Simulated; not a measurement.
# VN, PBE0: a self-consistent calculation at fixed positions

Program: an electronic-structure code (development build), plane waves with its own PAW datasets. The cell is a known structure type with other elements put in, at an estimated volume. It was generated, and needn't be a real material.

## Input

Lengths are in Å, energies in eV and positions fractional. Keys for the starting density, mixing and convergence are left out.

```yaml
crystal:
  lattice:
    - [0.0, 2.105001, 2.105001]
    - [2.105001, 0.0, 2.105001]
    - [2.105001, 2.105001, 0.0]
  atoms:
    - { symbol: V, position: [0.0, 0.0, 0.0], spin: 2.0 }
    - { symbol: "N", position: [0.5, 0.5, 0.5] }
kpoints:
  mp_grid: { grid: [7, 7, 7], shift: [0, 0, 0] }
magnetization:
  spin_polarized: true
scf:
  occupations: { method: fermi_dirac, width: 0.0255 }
hamiltonian:
  pseudopotentials: { kind: paw }
  xc: pbe0
basis:
  ecutwfc: 420
```

## Result

- Free energy: -3297.3907 eV per cell, -1648.6954 eV per atom (its zero depends on the PAW datasets)
- Energy extrapolated to zero smearing: -3297.3907 eV per cell
- Valence electrons: 18
- k-points at the start of the run: 20
- Spin: collinear
- Total spin moment of the cell: about 2.0 μB

Electrons near each atom are the smooth valence density's integral over a sphere (radii in Å: V 1.40, N 1.02). The spheres may overlap, only waves up to 11 Å⁻¹ are summed, and the values aren't ionic charges. The spin moments are the program's own, from other spheres that don't overlap.

| Atom | Electrons | Spin moment, μB |
|---|---|---|
| V 1 | 12.73 | 1.54 |
| N 2 | 5.08 | 0.05 |

Long-wave Fourier components of the smooth valence density, as its integral over the cell times exp(-iG·r), in electrons:

| h k l | d, Å | Re | Im |
|---|---|---|---|
| 0 0 1 | 2.431 | 4.22 | 0.00 |
| 0 1 0 | 2.431 | 4.17 | 0.00 |
| 1 0 0 | 2.431 | 4.17 | 0.00 |
| 1 1 1 | 2.431 | 4.17 | 0.00 |
| 0 1 1 | 2.105 | 8.35 | 0.00 |
| 1 0 1 | 2.105 | 8.35 | 0.00 |
| 1 1 0 | 2.105 | 8.35 | 0.00 |
| 0 1 -1 | 1.488 | 4.80 | 0.00 |
| 1 0 -1 | 1.488 | 4.80 | 0.00 |
| 1 1 2 | 1.488 | 4.80 | 0.00 |
| 1 2 1 | 1.488 | 4.59 | 0.00 |
| 1 -1 0 | 1.488 | 4.59 | 0.00 |
| 2 1 1 | 1.488 | 4.59 | 0.00 |
| 0 1 2 | 1.269 | 2.10 | 0.00 |

This state isn't known to be the ground state. A hybrid can settle in a wrong state on a partly filled d or f shell, so these values are doubtful.
